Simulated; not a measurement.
# Pr2S4Rb2, PBE: a self-consistent calculation at fixed positions

Program: an electronic-structure code (development build), plane waves with its own PAW datasets. The cell is strained, with displaced atoms. It was generated, and needn't be a real material.

## Input

Lengths are in Å, energies in eV and positions fractional. Keys for the starting density, mixing and convergence are left out.

```yaml
crystal:
  lattice:
    - [6.561071, 3.591029, 0.113259]
    - [-2.255104, 3.708947, -0.007662]
    - [-2.11174, 1.303088, 7.383599]
  atoms:
    - { symbol: Pr, position: [0.2319, 0.166827, 0.486579] }
    - { symbol: Pr, position: [0.74554, 0.745621, 0.482979] }
    - { symbol: S, position: [0.180192, 0.613993, 0.687573] }
    - { symbol: S, position: [0.630722, 0.167167, 0.708824] }
    - { symbol: S, position: [0.37326, 0.767881, 0.335661] }
    - { symbol: S, position: [0.856036, 0.365076, 0.307814] }
    - { symbol: Rb, position: [0.982419, 0.97475, 0.964667] }
    - { symbol: Rb, position: [0.505328, 0.589775, 0.953318] }
kpoints:
  mp_grid: { grid: [3, 4, 3], shift: [0.0, 0.0, 0.0] }
magnetization:
  spin_polarized: true
scf:
  occupations: { method: fermi_dirac }
hamiltonian:
  pseudopotentials: { kind: paw }
  xc: pbe
basis:
  ecutwfc: 420
```

## Result

- Free energy: -24025.0678 eV per cell, -3003.1335 eV per atom (its zero depends on the PAW datasets)
- Energy extrapolated to zero smearing: -24024.9017 eV per cell
- Valence electrons: 68
- k-points at the start of the run: 19
- Spin: collinear
- Total spin moment of the cell: about 4.0 μB

Electrons near each atom are the smooth valence density's integral over a sphere (radii in Å: Pr 1.40, S 1.32, Rb 1.40). The spheres may overlap, only waves up to 11 Å⁻¹ are summed, and the values aren't ionic charges. The spin moments are the program's own, from other spheres that don't overlap.

| Atom | Electrons | Spin moment, μB |
|---|---|---|
| Pr 1 | 10.49 | 1.89 |
| Pr 2 | 10.41 | 2.02 |
| S 3 | 5.42 | -0.04 |
| S 4 | 5.35 | -0.04 |
| S 5 | 5.39 | -0.05 |
| S 6 | 5.39 | -0.03 |
| Rb 7 | 7.47 | 0.00 |
| Rb 8 | 7.52 | 0.00 |

Long-wave Fourier components of the smooth valence density, as its integral over the cell times exp(-iG·r), in electrons:

| h k l | d, Å | Re | Im |
|---|---|---|---|
| 0 0 1 | 7.404 | -15.2 | 2.38 |
| 1 0 0 | 7.403 | -1.02 | 0.63 |
| 1 0 -1 | 5.632 | -1.25 | 3.92 |
| 1 0 1 | 4.912 | 1.10 | 0.35 |
| 0 1 0 | 4.164 | 1.29 | 5.20 |
| 0 1 1 | 4.159 | -0.71 | 2.52 |
| 1 -1 -1 | 3.759 | 0.55 | 3.31 |
| 0 0 2 | 3.702 | 13.1 | 9.15 |
| 2 0 0 | 3.702 | -7.40 | -0.53 |
| 1 -1 0 | 3.638 | 9.95 | 2.12 |
| 1 1 0 | 3.621 | 1.57 | -5.55 |
| 1 0 -2 | 3.507 | 2.69 | 0.88 |
| 2 0 -1 | 3.507 | 12.7 | -0.71 |
| 1 1 1 | 3.505 | 7.45 | 6.39 |

This state isn't known to be the ground state. An open f shell has many self-consistent states, and a run often ends in a higher one.
